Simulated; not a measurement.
# PdHf2, a composed functional: a self-consistent calculation at fixed positions

Program: an electronic-structure code (development build), plane waves with its own PAW datasets. The cell matches entry 1522586 of the Crystallography Open Database, at 1.046 times its volume per atom.

## Input

Lengths are in Å, energies in eV and positions fractional. Keys for the starting density, mixing and convergence are left out.

```yaml
crystal:
  lattice:
    - [0.0, 3.299947, 0.0]
    - [3.299947, 0.0, 0.0]
    - [1.649974, 1.649974, -5.613768]
  atoms:
    - { symbol: Pd, position: [0.0, 0.0, 0.0] }
    - { symbol: Hf, position: [0.33, 0.33, 0.34] }
    - { symbol: Hf, position: [0.67, 0.67, 0.66] }
kpoints:
  mp_grid: { grid: [4, 4, 2], shift: [0, 0, 0] }
magnetization:
  spin_polarized: false
scf:
  occupations: { method: gaussian, width: 0.2104 }
hamiltonian:
  pseudopotentials: { kind: paw }
  xc: { preset: r2scan0, exx: 0.053 }
basis:
  ecutwfc: 500
```

## Result

The hybrid ran on the mesh above. Its free energy and density were then corrected to a 6×6×3 mesh, by adding the change that an r2SCAN run showed between the two meshes.

- Free energy: -38450.8867 eV per cell, -12816.9622 eV per atom (its zero depends on the PAW datasets)
- Valence electrons: 70
- k-points at the start of the run: 14
- Spin: not polarised

Electrons near each atom are the smooth valence density's integral over a sphere (radii in Å: Pd 1.40, Hf 1.40). The spheres may overlap, only waves up to 11 Å⁻¹ are summed, and the values aren't ionic charges.

| Atom | Electrons |
|---|---|
| Pd 1 | 17.28 |
| Hf 2 | 23.96 |
| Hf 3 | 23.96 |

Long-wave Fourier components of the smooth valence density, as its integral over the cell times exp(-iG·r), in electrons:

| h k l | d, Å | Re | Im |
|---|---|---|---|
| 0 0 1 | 5.614 | -8.69 | 0.00 |
| 0 1 1 | 3.166 | -5.08 | 0.00 |
| 1 0 1 | 3.166 | -5.08 | 0.00 |
| 0 1 0 | 3.166 | -5.07 | 0.00 |
| 1 0 0 | 3.166 | -5.07 | 0.00 |
| 0 0 2 | 2.807 | -2.93 | 0.00 |
| 0 1 2 | 2.475 | 39.7 | 0.00 |
| 0 1 -1 | 2.475 | 39.7 | 0.00 |
| 1 0 2 | 2.475 | 39.7 | 0.00 |
| 1 0 -1 | 2.475 | 39.7 | 0.00 |
| 1 1 1 | 2.333 | 37.5 | 0.00 |
| 1 -1 0 | 2.333 | 37.4 | 0.00 |
| 1 1 0 | 2.155 | -5.84 | 0.00 |
| 1 1 2 | 2.155 | -5.84 | 0.00 |

This state isn't known to be the ground state.
